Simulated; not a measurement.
# Na2Ge2Al2Nb2Te2Co2, a composed functional: a self-consistent calculation at fixed positions

Program: an electronic-structure code (development build), plane waves with its own PAW datasets. The cell is a stack of two films. It was generated, and needn't be a real material.

## Input

Lengths are in Å, energies in eV and positions fractional. Keys for the starting density, mixing and convergence are left out.

```yaml
crystal:
  lattice:
    - [4.667497, -0.005046, 0.010891]
    - [0.008727, -8.091329, 0.010463]
    - [0.023495, -0.013052, 10.081941]
  atoms:
    - { symbol: Na, position: [0.74243, 0.545211, 0.251335] }
    - { symbol: Na, position: [0.26134, 0.30349, 0.075908] }
    - { symbol: Ge, position: [0.760241, 0.141744, 0.246877] }
    - { symbol: Ge, position: [0.235953, 0.698367, 0.07636] }
    - { symbol: Al, position: [0.249734, 0.92438, 0.241755] }
    - { symbol: Al, position: [0.774293, 0.919916, 0.08622] }
    - { symbol: Nb, position: [0.914071, 0.780684, 0.812257], spin: 1.0 }
    - { symbol: Nb, position: [0.420802, 0.685223, 0.520528], spin: 1.0 }
    - { symbol: Te, position: [0.924069, 0.241791, 0.815154] }
    - { symbol: Te, position: [0.403213, 0.215442, 0.50003] }
    - { symbol: Co, position: [0.903767, 0.501491, 0.511552], spin: 3.0 }
    - { symbol: Co, position: [0.409536, 0.955842, 0.815054], spin: 3.0 }
kpoints:
  mp_grid: { grid: [4, 3, 2], shift: [0.0, 0.5, 0.0] }
magnetization:
  spin_polarized: true
scf:
  occupations: { method: fermi_dirac }
hamiltonian:
  pseudopotentials: { kind: paw }
  xc:
    exchange: { pbe: { weight: 1.0, kappa: 0.548, mu: 0.1853 } }
    correlation: lyp
basis:
  ecutwfc: 420
```

## Result

- Free energy: -45712.1449 eV per cell, -3809.3454 eV per atom (its zero depends on the PAW datasets)
- Energy extrapolated to zero smearing: -45711.9421 eV per cell
- Valence electrons: 144
- k-points at the start of the run: 14
- Spin: collinear
- Total spin moment of the cell: about -0.6 μB

Electrons near each atom are the smooth valence density's integral over a sphere (radii in Å: Na 1.40, Ge 1.40, Al 1.40, Nb 1.40, Te 1.40, Co 1.39). The spheres may overlap, only waves up to 11 Å⁻¹ are summed, and the values aren't ionic charges. The spin moments are the program's own, from other spheres that don't overlap.

| Atom | Electrons | Spin moment, μB |
|---|---|---|
| Na 1 | 8.29 | -0.01 |
| Na 2 | 8.25 | 0.00 |
| Ge 3 | 12.76 | -0.01 |
| Ge 4 | 12.77 | -0.01 |
| Al 5 | 1.91 | 0.01 |
| Al 6 | 1.96 | -0.01 |
| Nb 7 | 10.91 | 0.96 |
| Nb 8 | 10.89 | -1.27 |
| Te 9 | 13.93 | -0.02 |
| Te 10 | 13.88 | 0.03 |
| Co 11 | 16.06 | 1.68 |
| Co 12 | 16.02 | -1.70 |

Long-wave Fourier components of the smooth valence density, as its integral over the cell times exp(-iG·r), in electrons:

| h k l | d, Å | Re | Im |
|---|---|---|---|
| 0 0 1 | 10.082 | -4.29 | 6.87 |
| 0 1 0 | 8.091 | -1.65 | -3.42 |
| 0 1 1 | 6.318 | 13.6 | 23.3 |
| 0 1 -1 | 6.302 | 26.4 | -6.72 |
| 0 0 2 | 5.041 | 2.03 | 4.63 |
| 1 0 0 | 4.668 | 1.56 | -0.58 |
| 0 1 2 | 4.284 | -25.5 | 22.5 |
| 0 1 -2 | 4.274 | -35.6 | -14.0 |
| 1 0 1 | 4.243 | 16.0 | -7.01 |
| 1 0 -1 | 4.228 | 1.39 | -16.6 |
| 1 1 0 | 4.047 | -8.75 | -11.1 |
| 0 2 0 | 4.046 | -19.6 | -17.1 |
| 1 -1 0 | 4.039 | -29.9 | -5.08 |
| 1 1 1 | 3.763 | 28.1 | -7.19 |

This state isn't known to be the ground state.
